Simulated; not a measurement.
# CeS2Cs, PBE: a self-consistent calculation at fixed positions

Program: an electronic-structure code (development build), plane waves with its own PAW datasets. The cell is a known structure type with other elements put in, at an estimated volume. It was generated, and needn't be a real material.

## Input

Lengths are in Å, energies in eV and positions fractional. Keys for the starting density, mixing and convergence are left out.

```yaml
crystal:
  lattice:
    - [2.168389, 3.755758, 0.0]
    - [-2.168389, 3.755758, 0.0]
    - [0.0, -2.503839, 7.774357]
  atoms:
    - { symbol: Ce, position: [0.5, 0.5, 0.5] }
    - { symbol: S, position: [0.2334, 0.2334, 0.7002] }
    - { symbol: S, position: [0.7666, 0.7666, 0.2998] }
    - { symbol: Cs, position: [0.0, 0.0, 0.0] }
kpoints:
  mp_grid: { grid: [5, 5, 3], shift: [0.0, 0.0, 0.0] }
magnetization:
  spin_polarized: false
scf:
  occupations: { method: fermi_dirac }
  lower_state_search: "off"
hamiltonian:
  pseudopotentials: { kind: paw }
  xc: pbe
basis:
  ecutwfc: 420
```

## Result

- Free energy: -14057.4520 eV per cell, -3514.3630 eV per atom (its zero depends on the PAW datasets)
- Energy extrapolated to zero smearing: -14057.2878 eV per cell
- Valence electrons: 33
- k-points at the start of the run: 24
- Spin: not polarised

Electrons near each atom are the smooth valence density's integral over a sphere (radii in Å: Ce 1.40, S 1.32, Cs 1.40). The spheres may overlap, only waves up to 11 Å⁻¹ are summed, and the values aren't ionic charges.

| Atom | Electrons |
|---|---|
| Ce 1 | 9.22 |
| S 2 | 5.32 |
| S 3 | 5.32 |
| Cs 4 | 6.72 |

Long-wave Fourier components of the smooth valence density, as its integral over the cell times exp(-iG·r), in electrons:

| h k l | d, Å | Re | Im |
|---|---|---|---|
| 0 0 1 | 7.774 | -6.04 | 0.00 |
| 0 0 2 | 3.887 | 4.80 | 0.00 |
| 0 1 0 | 3.708 | -1.05 | 0.00 |
| 1 0 0 | 3.708 | -1.05 | 0.00 |
| 1 1 -1 | 3.708 | -1.05 | 0.00 |
| 1 0 -1 | 3.575 | 3.10 | 0.00 |
| 0 1 -1 | 3.575 | 3.10 | 0.00 |
| 1 1 0 | 3.575 | 3.10 | 0.00 |
| 1 0 1 | 3.157 | 13.7 | 0.00 |
| 0 1 1 | 3.157 | 13.7 | 0.00 |
| 1 1 -2 | 3.157 | 13.7 | 0.00 |
| 0 1 -2 | 2.925 | 0.97 | 0.00 |
| 1 0 -2 | 2.925 | 0.97 | 0.00 |
| 1 1 1 | 2.925 | 0.97 | 0.00 |

This state isn't known to be the ground state.
